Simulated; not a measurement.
# Fe2Li2P2Co, PBE: a self-consistent calculation at fixed positions

Program: an electronic-structure code (development build), plane waves with its own PAW datasets. The cell is a crystal's, with a point defect. It was generated, and needn't be a real material.

## Input

Lengths are in Å, energies in eV and positions fractional. Keys for the starting density, mixing and convergence are left out.

```yaml
crystal:
  lattice:
    - [3.85411, 6.6e-05, 0.002103]
    - [6.6e-05, 3.851616, 0.000661]
    - [0.003431, 0.001079, 6.286432]
  atoms:
    - { symbol: Fe, position: [0.975952, 0.975603, 0.988155], spin: 4, spin_axis: [0.00055, 0.00017, 1.0] }
    - { symbol: Fe, position: [0.49706, 0.465009, 0.00025], spin: -4, spin_axis: [0.00055, 0.00017, 1.0] }
    - { symbol: Li, position: [0.467814, 0.008543, 0.739948] }
    - { symbol: Li, position: [0.029502, 0.500748, 0.206349] }
    - { symbol: P, position: [0.564376, 0.989198, 0.258231] }
    - { symbol: P, position: [0.946482, 0.423875, 0.796976] }
    - { symbol: Co, position: [0.513519, 0.547273, 0.49521], spin: 3, spin_axis: [0.00055, 0.00017, 1.0] }
kpoints:
  mp_grid: { grid: [5, 5, 3], shift: [0.5, 0.0, 0.5] }
magnetization:
  noncollinear: true
  spin_orbit: false
scf:
  occupations: { method: methfessel_paxton, width: 0.0219 }
hamiltonian:
  pseudopotentials: { kind: paw }
  xc: pbe
total_charge: -2
basis:
  ecutwfc: 420
```

## Result

- Free energy: -15986.7664 eV per cell, -2283.8238 eV per atom (its zero depends on the PAW datasets)
- Energy extrapolated to zero smearing: -15986.7665 eV per cell
- Valence electrons: 67
- k-points at the start of the run: 38
- Spin: spinor wavefunctions
- Total spin moment of the cell: about (0.0, 0.0, -1.1) μB

Electrons near each atom are the smooth valence density's integral over a sphere (radii in Å: Fe 1.40, Li 1.40, P 1.39, Co 1.39). The spheres may overlap, only waves up to 11 Å⁻¹ are summed, and the values aren't ionic charges. The spin moments are the program's own, under a smooth weight round each atom that overlaps its neighbours', so an atom can show some of a neighbour's spin and they needn't add up to the total.

| Atom | Electrons | Spin moment (x, y, z), μB |
|---|---|---|
| Fe 1 | 16.42 | 0.00, 0.00, 0.20 |
| Fe 2 | 16.30 | 0.00, 0.00, -0.69 |
| Li 3 | 3.48 | 0.00, 0.00, 0.00 |
| Li 4 | 3.67 | 0.00, 0.00, 0.00 |
| P 5 | 4.87 | 0.00, 0.00, -0.01 |
| P 6 | 5.28 | 0.00, 0.00, -0.01 |
| Co 7 | 16.76 | 0.00, 0.00, -0.58 |

Long-wave Fourier components of the smooth valence density, as its integral over the cell times exp(-iG·r), in electrons:

| h k l | d, Å | Re | Im |
|---|---|---|---|
| 0 0 1 | 6.286 | 15.2 | 0.53 |
| 1 0 0 | 3.854 | -14.0 | 4.09 |
| 0 1 0 | 3.852 | -13.0 | 2.12 |
| 1 0 1 | 3.287 | 14.4 | 1.92 |
| 0 1 1 | 3.285 | 12.6 | -3.72 |
| 1 0 -1 | 3.284 | 14.3 | -0.78 |
| 0 1 -1 | 3.284 | 10.3 | -6.31 |
| 0 0 2 | 3.143 | 29.4 | 2.62 |
| 1 1 0 | 2.724 | 26.3 | 0.79 |
| 1 -1 0 | 2.724 | 27.1 | 1.07 |
| 1 1 1 | 2.501 | 9.87 | 10.2 |
| 1 -1 1 | 2.500 | 9.55 | -4.03 |
| 1 -1 -1 | 2.499 | 7.30 | -4.61 |
| 1 1 -1 | 2.499 | 7.26 | 8.94 |

This state isn't known to be the ground state.
